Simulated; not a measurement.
# O3Mn2Rb2, r2SCAN with spin-orbit coupling: a self-consistent calculation at fixed positions

Program: an electronic-structure code (development build), plane waves with its own PAW datasets. The cell is a known structure type with other elements put in, at an estimated volume. It was generated, and needn't be a real material.

## Input

Lengths are in Å, energies in eV and positions fractional. Keys for the starting density, mixing and convergence are left out.

```yaml
crystal:
  lattice:
    - [2.910074, 5.040396, 0.0]
    - [-2.910074, 5.040396, 0.0]
    - [0.0, -3.360261, 4.813787]
  atoms:
    - { symbol: O, position: [0.0, 0.0, 0.5] }
    - { symbol: O, position: [0.5, 0.0, 0.5] }
    - { symbol: O, position: [0.0, 0.5, 0.5] }
    - { symbol: Mn, position: [0.2351, 0.2351, 0.7053], spin: 4.5, spin_axis: [0.0, -0.57239, 0.81998] }
    - { symbol: Mn, position: [0.7649, 0.7649, 0.2947], spin: 4.5, spin_axis: [0.0, -0.57239, 0.81998] }
    - { symbol: Rb, position: [0.0, 0.0, 0.0] }
    - { symbol: Rb, position: [0.5, 0.5, 0.5] }
kpoints:
  mp_grid: { grid: [4, 4, 4], shift: [0.0, 0.0, 0.5] }
magnetization:
  noncollinear: true
  spin_orbit: true
scf:
  occupations: { method: fermi_dirac }
hamiltonian:
  pseudopotentials: { kind: paw_fr }
  xc: r2scan
basis:
  ecutwfc: 500
```

## Result

- Free energy: -16060.7716 eV per cell, -2294.3959 eV per atom (its zero depends on the PAW datasets)
- Energy extrapolated to zero smearing: -16060.7307 eV per cell
- Valence electrons: 66
- k-points at the start of the run: 20
- Spin: spinor wavefunctions
- Total spin moment of the cell: about (0.0, -5.7, 8.1) μB

Electrons near each atom are the smooth valence density's integral over a sphere (radii in Å: O 0.95, Mn 1.40, Rb 1.40). The spheres may overlap, only waves up to 11 Å⁻¹ are summed, and the values aren't ionic charges. The spin moments are the program's own, under a smooth weight round each atom that overlaps its neighbours', so an atom can show some of a neighbour's spin and they needn't add up to the total.

| Atom | Electrons | Spin moment (x, y, z), μB |
|---|---|---|
| O 1 | 5.67 | 0.00, -0.26, 0.37 |
| O 2 | 5.67 | 0.00, -0.26, 0.37 |
| O 3 | 5.67 | 0.00, -0.26, 0.37 |
| Mn 4 | 14.48 | 0.00, -2.26, 3.24 |
| Mn 5 | 14.48 | 0.00, -2.26, 3.24 |
| Rb 6 | 7.50 | 0.00, -0.02, 0.02 |
| Rb 7 | 7.51 | 0.00, -0.02, 0.02 |

Long-wave Fourier components of the smooth valence density, as its integral over the cell times exp(-iG·r), in electrons:

| h k l | d, Å | Re | Im |
|---|---|---|---|
| 0 0 1 | 4.814 | -23.9 | 0.00 |
| 0 1 0 | 4.759 | 7.94 | 0.00 |
| 1 0 0 | 4.759 | 7.94 | 0.00 |
| 1 1 -1 | 4.759 | 7.94 | 0.00 |
| 1 1 0 | 4.133 | -17.2 | 0.00 |
| 0 1 -1 | 4.133 | -17.2 | 0.00 |
| 1 0 -1 | 4.133 | -17.2 | 0.00 |
| 0 1 1 | 2.935 | 22.5 | 0.00 |
| 1 0 1 | 2.935 | 22.5 | 0.00 |
| 1 1 -2 | 2.935 | 22.5 | 0.00 |
| 1 -1 0 | 2.910 | 23.7 | 0.00 |
| 1 2 -1 | 2.910 | 23.7 | 0.00 |
| 2 1 -1 | 2.910 | 23.7 | 0.00 |
| 1 1 1 | 2.506 | 12.0 | 0.00 |

This state isn't known to be the ground state.
